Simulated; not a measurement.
# Mo2Cl4, PBEsol: a self-consistent calculation at fixed positions

Program: an electronic-structure code (development build), plane waves with its own PAW datasets. The cell is a known structure type with other elements put in, at an estimated volume. It was generated, and needn't be a real material.

## Input

Lengths are in Å, energies in eV and positions fractional. Keys for the starting density, mixing and convergence are left out.

```yaml
crystal:
  lattice:
    - [6.6907, 0.0, 0.0]
    - [0.0, 6.01971, 0.0]
    - [0.0, 0.0, 3.516635]
  atoms:
    - { symbol: Mo, position: [0.0, 0.0, 0.0], spin: 2, spin_axis: [1.0, 0.0, 0.0] }
    - { symbol: Mo, position: [0.5, 0.5, 0.5], spin: 2, spin_axis: [-0.5, 0.86602, 0.0] }
    - { symbol: Cl, position: [0.359, 0.27, 0.0] }
    - { symbol: Cl, position: [0.641, 0.73, 0.0] }
    - { symbol: Cl, position: [0.859, 0.23, 0.5] }
    - { symbol: Cl, position: [0.141, 0.77, 0.5] }
kpoints:
  mp_grid: { grid: [3, 3, 5], shift: [0.5, 0.0, 0.0] }
magnetization:
  noncollinear: true
  spin_orbit: false
scf:
  occupations: { method: fermi_dirac }
hamiltonian:
  pseudopotentials: { kind: paw }
  xc: pbesol
basis:
  ecutwfc: 420
```

## Result

- Free energy: -14039.1968 eV per cell, -2339.8661 eV per atom (its zero depends on the PAW datasets)
- Energy extrapolated to zero smearing: -14039.1661 eV per cell
- Valence electrons: 56
- k-points at the start of the run: 12
- Spin: spinor wavefunctions
- Total spin moment of the cell: about (0.0, 0.0, 0.0) μB

Electrons near each atom are the smooth valence density's integral over a sphere (radii in Å: Mo 1.40, Cl 1.28). The spheres may overlap, only waves up to 11 Å⁻¹ are summed, and the values aren't ionic charges. The spin moments are the program's own, under a smooth weight round each atom that overlaps its neighbours', so an atom can show some of a neighbour's spin and they needn't add up to the total.

| Atom | Electrons | Spin moment (x, y, z), μB |
|---|---|---|
| Mo 1 | 12.51 | 1.81, -1.05, 0.00 |
| Mo 2 | 12.51 | -1.81, 1.05, 0.00 |
| Cl 3 | 6.29 | -0.07, 0.04, 0.00 |
| Cl 4 | 6.29 | -0.07, 0.04, 0.00 |
| Cl 5 | 6.29 | 0.07, -0.04, 0.00 |
| Cl 6 | 6.29 | 0.07, -0.04, 0.00 |

Long-wave Fourier components of the smooth valence density, as its integral over the cell times exp(-iG·r), in electrons:

| h k l | d, Å | Re | Im |
|---|---|---|---|
| 1 1 0 | 4.475 | 22.3 | 0.00 |
| 1 -1 0 | 4.475 | 22.3 | 0.00 |
| 2 0 0 | 3.345 | 14.0 | 0.00 |
| 1 0 1 | 3.113 | 6.69 | 0.00 |
| 1 0 -1 | 3.113 | 6.69 | 0.00 |
| 0 1 1 | 3.037 | 13.8 | 0.00 |
| 0 1 -1 | 3.037 | 13.8 | 0.00 |
| 0 2 0 | 3.010 | 2.08 | 0.00 |
| 2 1 0 | 2.924 | 12.9 | 0.00 |
| 2 -1 0 | 2.924 | -12.9 | 0.00 |
| 1 1 1 | 2.765 | -9.41 | 0.00 |
| 1 1 -1 | 2.765 | -9.41 | 0.00 |
| 1 -1 1 | 2.765 | 9.41 | 0.00 |
| 1 -1 -1 | 2.765 | 9.41 | 0.00 |

This state isn't known to be the ground state.
